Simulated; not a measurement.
# Tl2Se4Zn2, PBE: a self-consistent calculation at fixed positions

Program: an electronic-structure code (development build), plane waves with its own PAW datasets. The cell is a known structure type with other elements put in, then strained and with its atoms displaced. It was generated, and needn't be a real material.

## Input

Lengths are in Å, energies in eV and positions fractional. Keys for the starting density, mixing and convergence are left out.

```yaml
crystal:
  lattice:
    - [0.262594, 6.03725, -0.106927]
    - [5.721637, 0.262594, -0.042584]
    - [3.034741, 3.256955, -5.902646]
  atoms:
    - { symbol: Tl, position: [0.505927, 0.517517, 0.98431] }
    - { symbol: Tl, position: [0.225296, 0.718973, 0.512337] }
    - { symbol: Se, position: [0.385006, 0.311029, 0.750726] }
    - { symbol: Se, position: [0.70296, 0.132445, 0.248324] }
    - { symbol: Se, position: [0.881524, 0.95173, 0.736138] }
    - { symbol: Se, position: [0.070778, 0.622913, 0.254729] }
    - { symbol: Zn, position: [0.014741, 0.010528, 0.990145] }
    - { symbol: Zn, position: [0.74182, 0.27143, 0.492175] }
kpoints:
  mp_grid: { grid: [4, 4, 3], shift: [0.5, 0.0, 0.0] }
magnetization:
  spin_polarized: false
scf:
  occupations: { method: fermi_dirac }
  lower_state_search: "off"
hamiltonian:
  pseudopotentials: { kind: paw }
  xc: pbe
basis:
  ecutwfc: 420
```

## Result

- Free energy: -51404.2456 eV per cell, -6425.5307 eV per atom (its zero depends on the PAW datasets)
- Energy extrapolated to zero smearing: -51404.1807 eV per cell
- Valence electrons: 114
- k-points at the start of the run: 24
- Spin: not polarised

Electrons near each atom are the smooth valence density's integral over a sphere (radii in Å: Tl 1.40, Se 1.40, Zn 1.40). The spheres may overlap, only waves up to 11 Å⁻¹ are summed, and the values aren't ionic charges.

| Atom | Electrons |
|---|---|
| Tl 1 | 11.29 |
| Tl 2 | 11.34 |
| Se 3 | 15.28 |
| Se 4 | 15.12 |
| Se 5 | 15.13 |
| Se 6 | 15.19 |
| Zn 7 | 11.60 |
| Zn 8 | 11.78 |

Long-wave Fourier components of the smooth valence density, as its integral over the cell times exp(-iG·r), in electrons:

| h k l | d, Å | Re | Im |
|---|---|---|---|
| 0 0 1 | 5.825 | -1.47 | 1.93 |
| 1 0 1 | 5.423 | 6.23 | -10.4 |
| 1 0 0 | 5.270 | 9.46 | 7.29 |
| 0 1 1 | 5.149 | 9.58 | 8.05 |
| 0 1 0 | 5.098 | 4.36 | -9.17 |
| 1 1 1 | 4.336 | -0.17 | -4.74 |
| 1 -1 0 | 3.967 | -0.50 | 0.06 |
| 1 1 2 | 3.538 | 31.5 | -42.8 |
| 1 1 0 | 3.422 | 36.8 | 41.9 |
| 1 0 2 | 3.316 | -4.82 | -6.88 |
| 1 -1 1 | 3.301 | 33.3 | 44.7 |
| 1 -1 -1 | 3.257 | 30.3 | -41.7 |
| 0 1 2 | 3.229 | -5.31 | 3.70 |
| 1 0 -1 | 3.212 | -7.34 | 4.94 |

This state isn't known to be the ground state.
